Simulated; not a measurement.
# TaBr4, revPBE0: a self-consistent calculation at fixed positions

Program: an electronic-structure code (development build), plane waves with its own PAW datasets. The system is an isolated atom, molecule or cluster in a periodic box.

## Input

Lengths are in Å, energies in eV and positions fractional. Keys for the starting density, mixing and convergence are left out.

```yaml
crystal:
  lattice:
    - [11.872068, 0.0, 0.0]
    - [0.0, 11.980896, 0.0]
    - [0.0, 0.0, 12.304251]
  atoms:
    - { symbol: Ta, position: [0.53466757, 0.549744327, 0.481800078], spin: 1.0 }
    - { symbol: Br, position: [0.66982907, 0.539632943, 0.677959392] }
    - { symbol: Br, position: [0.482442848, 0.33144836, 0.418891692] }
    - { symbol: Br, position: [0.661966182, 0.661570296, 0.322040608] }
    - { symbol: Br, position: [0.33017093, 0.66855164, 0.527951404] }
kpoints:
  mp_grid: { grid: [1, 1, 1], shift: [0, 0, 0] }
magnetization:
  spin_polarized: true
scf:
  occupations: { method: fermi_dirac }
hamiltonian:
  pseudopotentials: { kind: paw }
  xc: revpbe0
basis:
  ecutwfc: 420
```

## Result

- Free energy: -21091.2083 eV per cell, -4218.2417 eV per atom (its zero depends on the PAW datasets)
- Energy extrapolated to zero smearing: -21091.2083 eV per cell
- Valence electrons: 41
- k-points at the start of the run: 1
- Spin: collinear
- Total spin moment of the cell: about 1.0 μB

Electrons near each atom are the smooth valence density's integral over a sphere (radii in Å: Ta 1.40, Br 1.40). The spheres may overlap, only waves up to 11 Å⁻¹ are summed, and the values aren't ionic charges. The spin moments are the program's own, from other spheres that don't overlap.

| Atom | Electrons | Spin moment, μB |
|---|---|---|
| Ta 1 | 10.38 | 0.85 |
| Br 2 | 5.93 | -0.04 |
| Br 3 | 5.95 | -0.03 |
| Br 4 | 5.95 | -0.03 |
| Br 5 | 5.94 | -0.03 |

Long-wave Fourier components of the smooth valence density, as its integral over the cell times exp(-iG·r), in electrons:

| h k l | d, Å | Re | Im |
|---|---|---|---|
| 0 0 1 | 12.304 | -30.2 | -3.42 |
| 0 1 0 | 11.981 | -28.0 | 11.0 |
| 1 0 0 | 11.872 | -28.3 | 7.52 |
| 0 1 1 | 8.584 | 20.8 | -7.45 |
| 0 1 -1 | 8.584 | 20.5 | -6.82 |
| 1 0 1 | 8.543 | 23.0 | 2.82 |
| 1 0 -1 | 8.543 | 21.5 | -5.18 |
| 1 1 0 | 8.433 | 17.3 | -11.6 |
| 1 -1 0 | 8.433 | 22.2 | -3.27 |
| 1 1 1 | 6.956 | -14.2 | 8.03 |
| 1 1 -1 | 6.956 | -19.0 | 2.88 |
| 1 -1 1 | 6.956 | -14.2 | -5.00 |
| 1 -1 -1 | 6.956 | -15.7 | 5.25 |
| 0 0 2 | 6.152 | 11.3 | 5.18 |

This state isn't known to be the ground state.
